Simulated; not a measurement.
# RbCd4F3, r2SCAN: a self-consistent calculation at fixed positions

Program: an electronic-structure code (development build), plane waves with its own PAW datasets. The cell is a known structure type with other elements put in, then strained and with its atoms displaced. It was generated, and needn't be a real material.

## Input

Lengths are in Å, energies in eV and positions fractional. Keys for the starting density, mixing and convergence are left out.

```yaml
crystal:
  lattice:
    - [4.241312, 0.017009, -0.020689]
    - [-2.105926, 3.650147, 0.031975]
    - [-2.17268, 1.27978, 11.896001]
  atoms:
    - { symbol: Rb, position: [0.481178, 0.466511, 0.479375] }
    - { symbol: Cd, position: [0.103258, 0.919276, 0.259674] }
    - { symbol: Cd, position: [0.917284, 0.106487, 0.731911] }
    - { symbol: Cd, position: [0.30963, 0.712284, 0.899796] }
    - { symbol: Cd, position: [0.710922, 0.303027, 0.095348] }
    - { symbol: F, position: [0.241345, 0.811958, 0.686986] }
    - { symbol: F, position: [0.768531, 0.238437, 0.314035] }
    - { symbol: F, position: [0.982065, 0.032565, 0.989048] }
kpoints:
  mp_grid: { grid: [5, 5, 2], shift: [0.0, 0.0, 0.5] }
magnetization:
  spin_polarized: false
scf:
  occupations: { method: fermi_dirac }
  lower_state_search: "off"
hamiltonian:
  pseudopotentials: { kind: paw }
  xc: r2scan
basis:
  ecutwfc: 500
```

## Result

- Free energy: -38779.8757 eV per cell, -4847.4845 eV per atom (its zero depends on the PAW datasets)
- Energy extrapolated to zero smearing: -38779.8234 eV per cell
- Valence electrons: 110
- k-points at the start of the run: 25
- Spin: not polarised

Electrons near each atom are the smooth valence density's integral over a sphere (radii in Å: Rb 1.40, Cd 1.40, F 0.96). The spheres may overlap, only waves up to 11 Å⁻¹ are summed, and the values aren't ionic charges.

| Atom | Electrons |
|---|---|
| Rb 1 | 7.45 |
| Cd 2 | 18.64 |
| Cd 3 | 18.60 |
| Cd 4 | 18.51 |
| Cd 5 | 18.54 |
| F 6 | 6.67 |
| F 7 | 6.68 |
| F 8 | 6.66 |

Long-wave Fourier components of the smooth valence density, as its integral over the cell times exp(-iG·r), in electrons:

| h k l | d, Å | Re | Im |
|---|---|---|---|
| 0 0 1 | 11.877 | 21.6 | -0.21 |
| 0 0 2 | 5.939 | -19.1 | 1.25 |
| 0 0 3 | 3.959 | 12.2 | -0.68 |
| 1 0 0 | 3.662 | 17.9 | -0.99 |
| 1 -1 -1 | 3.643 | 17.8 | 2.81 |
| 0 1 0 | 3.635 | 20.1 | -4.38 |
| 1 0 -1 | 3.608 | -9.89 | 1.13 |
| 0 1 1 | 3.592 | -9.93 | 2.75 |
| 1 -1 0 | 3.572 | -13.6 | 0.52 |
| 1 0 1 | 3.400 | 11.4 | 2.14 |
| 1 -1 -2 | 3.400 | 12.1 | 1.00 |
| 0 1 -1 | 3.370 | 11.0 | -1.28 |
| 1 0 -2 | 3.275 | -45.4 | 6.04 |
| 0 1 2 | 3.270 | -46.5 | -2.24 |

This state isn't known to be the ground state.
